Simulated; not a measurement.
# Gd8, PBE +U: a self-consistent calculation at fixed positions

Program: an electronic-structure code (development build), plane waves with its own PAW datasets. The cell is a known structure type with other elements put in, at an estimated volume. It was generated, and needn't be a real material.

## Input

Lengths are in Å, energies in eV and positions fractional. Keys for the starting density, mixing and convergence are left out.

```yaml
crystal:
  lattice:
    - [0.0, 6.0747951, 0.0]
    - [3.50728612, 0.0, 0.0]
    - [0.0, 0.0, 11.27053698]
  atoms:
    - { symbol: Gd, position: [0.0, 0.0, 0.0], spin: 7.0 }
    - { symbol: Gd, position: [0.5, 0.5, 0.0], spin: 7.0 }
    - { symbol: Gd, position: [0.0, 0.0, 0.5], spin: 7.0 }
    - { symbol: Gd, position: [0.5, 0.5, 0.5], spin: 7.0 }
    - { symbol: Gd, position: [0.33335, 0.99995, 0.25], spin: -7.0 }
    - { symbol: Gd, position: [0.83335, 0.49995, 0.25], spin: -7.0 }
    - { symbol: Gd, position: [0.16665, 0.49995, 0.75], spin: -7.0 }
    - { symbol: Gd, position: [0.66665, 0.99995, 0.75], spin: -7.0 }
kpoints:
  mp_grid: { grid: [3, 5, 2], shift: [0.0, 0.0, 0.5] }
magnetization:
  spin_polarized: true
  magnetic_field: -18.2
scf:
  occupations: { method: methfessel_paxton, width: 0.0129 }
hamiltonian:
  pseudopotentials: { kind: paw }
  xc: pbe
  hubbard:
    projectors: all-electron-ortho-atomic
    sites: [{ species: Gd, l: f, u: 4.6, j: 0.61 }]
basis:
  ecutwfc: 420
```

## Result

- Free energy: -74656.5579 eV per cell, -9332.0697 eV per atom (its zero depends on the PAW datasets)
- Energy extrapolated to zero smearing: -74656.5580 eV per cell
- Valence electrons: 144
- k-points at the start of the run: 6
- Spin: collinear
- Total spin moment of the cell: about -0.3 μB

Electrons near each atom are the smooth valence density's integral over a sphere (radii in Å: Gd 1.40). The spheres may overlap, only waves up to 11 Å⁻¹ are summed, and the values aren't ionic charges. The spin moments are the program's own, from other spheres that don't overlap.

| Atom | Electrons | Spin moment, μB |
|---|---|---|
| Gd 1 | 15.79 | 7.31 |
| Gd 2 | 15.79 | 7.31 |
| Gd 3 | 15.79 | 7.31 |
| Gd 4 | 15.79 | 7.31 |
| Gd 5 | 15.79 | -7.35 |
| Gd 6 | 15.79 | -7.35 |
| Gd 7 | 15.79 | -7.35 |
| Gd 8 | 15.79 | -7.35 |

Long-wave Fourier components of the smooth valence density, as its integral over the cell times exp(-iG·r), in electrons:

| h k l | d, Å | Re | Im |
|---|---|---|---|
| 1 1 0 | 3.037 | 20.9 | -0.01 |
| 1 -1 0 | 3.037 | 20.9 | 0.01 |
| 2 0 0 | 3.037 | 20.9 | 0.00 |
| 1 1 1 | 2.933 | -35.1 | -0.01 |
| 1 1 -1 | 2.933 | 35.1 | 0.01 |
| 1 -1 1 | 2.933 | -35.1 | 0.01 |
| 1 -1 -1 | 2.933 | 35.1 | -0.01 |
| 2 0 1 | 2.933 | 35.1 | 0.00 |
| 2 0 -1 | 2.933 | -35.1 | 0.00 |
| 0 0 4 | 2.818 | 78.1 | 0.00 |
| 1 1 2 | 2.674 | 55.8 | 0.01 |
| 1 1 -2 | 2.674 | 55.8 | 0.01 |
| 1 -1 2 | 2.674 | 55.8 | -0.01 |
| 1 -1 -2 | 2.674 | 55.8 | -0.01 |

This state isn't known to be the ground state.
